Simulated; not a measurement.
# Sr2MoMgO6, a composed functional: a self-consistent calculation at fixed positions

Program: an electronic-structure code (development build), plane waves with its own PAW datasets. The cell is disordered. It was generated, and needn't be a real material.

## Input

Lengths are in Å, energies in eV and positions fractional. Keys for the starting density, mixing and convergence are left out.

```yaml
crystal:
  lattice:
    - [5.563462, -1.220999, -0.027434]
    - [0.358563, 4.718314, 0.998072]
    - [0.337118, -0.388915, 5.041146]
  atoms:
    - { symbol: Sr, position: [0.398577, 0.002396, 0.885865] }
    - { symbol: Sr, position: [0.965259, 0.31843, 0.137165] }
    - { symbol: Mo, position: [0.665653, 0.741804, 0.333388] }
    - { symbol: Mg, position: [0.086212, 0.694615, 0.542209] }
    - { symbol: O, position: [0.079808, 0.235183, 0.67058] }
    - { symbol: O, position: [0.3458, 0.509457, 0.772572] }
    - { symbol: O, position: [0.39738, 0.412666, 0.208139] }
    - { symbol: O, position: [0.722897, 0.720922, 0.778686] }
    - { symbol: O, position: [0.831577, 0.039086, 0.593669] }
    - { symbol: O, position: [0.26185, 0.133552, 0.432895] }
kpoints:
  mp_grid: { grid: [3, 4, 4], shift: [0.0, 0.0, 0.5] }
magnetization:
  spin_polarized: false
scf:
  occupations: { method: cold, width: 0.1225 }
  lower_state_search: "off"
hamiltonian:
  pseudopotentials: { kind: paw }
  xc: { exchange: { slater: 0.66, rpbe: 0.34 }, correlation: pbesol }
basis:
  ecutwfc: 420
```

## Result

- Free energy: -17008.0303 eV per cell, -1700.8030 eV per atom (its zero depends on the PAW datasets)
- Energy extrapolated to zero smearing: -17008.0315 eV per cell
- Valence electrons: 80
- k-points at the start of the run: 24
- Spin: not polarised

Electrons near each atom are the smooth valence density's integral over a sphere (radii in Å: Sr 1.40, Mo 1.40, Mg 1.40, O 0.95). The spheres may overlap, only waves up to 11 Å⁻¹ are summed, and the values aren't ionic charges.

| Atom | Electrons |
|---|---|
| Sr 1 | 8.19 |
| Sr 2 | 8.22 |
| Mo 3 | 12.44 |
| Mg 4 | 9.23 |
| O 5 | 5.51 |
| O 6 | 5.48 |
| O 7 | 5.45 |
| O 8 | 5.45 |
| O 9 | 5.52 |
| O 10 | 5.50 |

Long-wave Fourier components of the smooth valence density, as its integral over the cell times exp(-iG·r), in electrons:

| h k l | d, Å | Re | Im |
|---|---|---|---|
| 1 0 0 | 5.615 | 1.50 | -3.24 |
| 0 0 1 | 4.997 | -12.3 | 2.81 |
| 0 1 0 | 4.737 | -1.13 | 4.48 |
| 1 0 1 | 3.927 | -3.45 | 3.01 |
| 1 -1 0 | 3.922 | 14.0 | 10.6 |
| 0 1 1 | 3.724 | -5.25 | -3.13 |
| 1 0 -1 | 3.565 | -14.3 | -4.04 |
| 1 1 0 | 3.380 | -13.3 | -2.82 |
| 0 1 -1 | 3.209 | -1.59 | -11.8 |
| 1 -1 -1 | 3.170 | -4.55 | 5.28 |
| 1 1 1 | 3.040 | -4.59 | -3.70 |
| 1 -1 1 | 3.007 | -6.42 | -2.41 |
| 2 0 0 | 2.808 | -3.34 | 0.99 |
| 1 1 -1 | 2.608 | 3.71 | -8.33 |

This state isn't known to be the ground state.
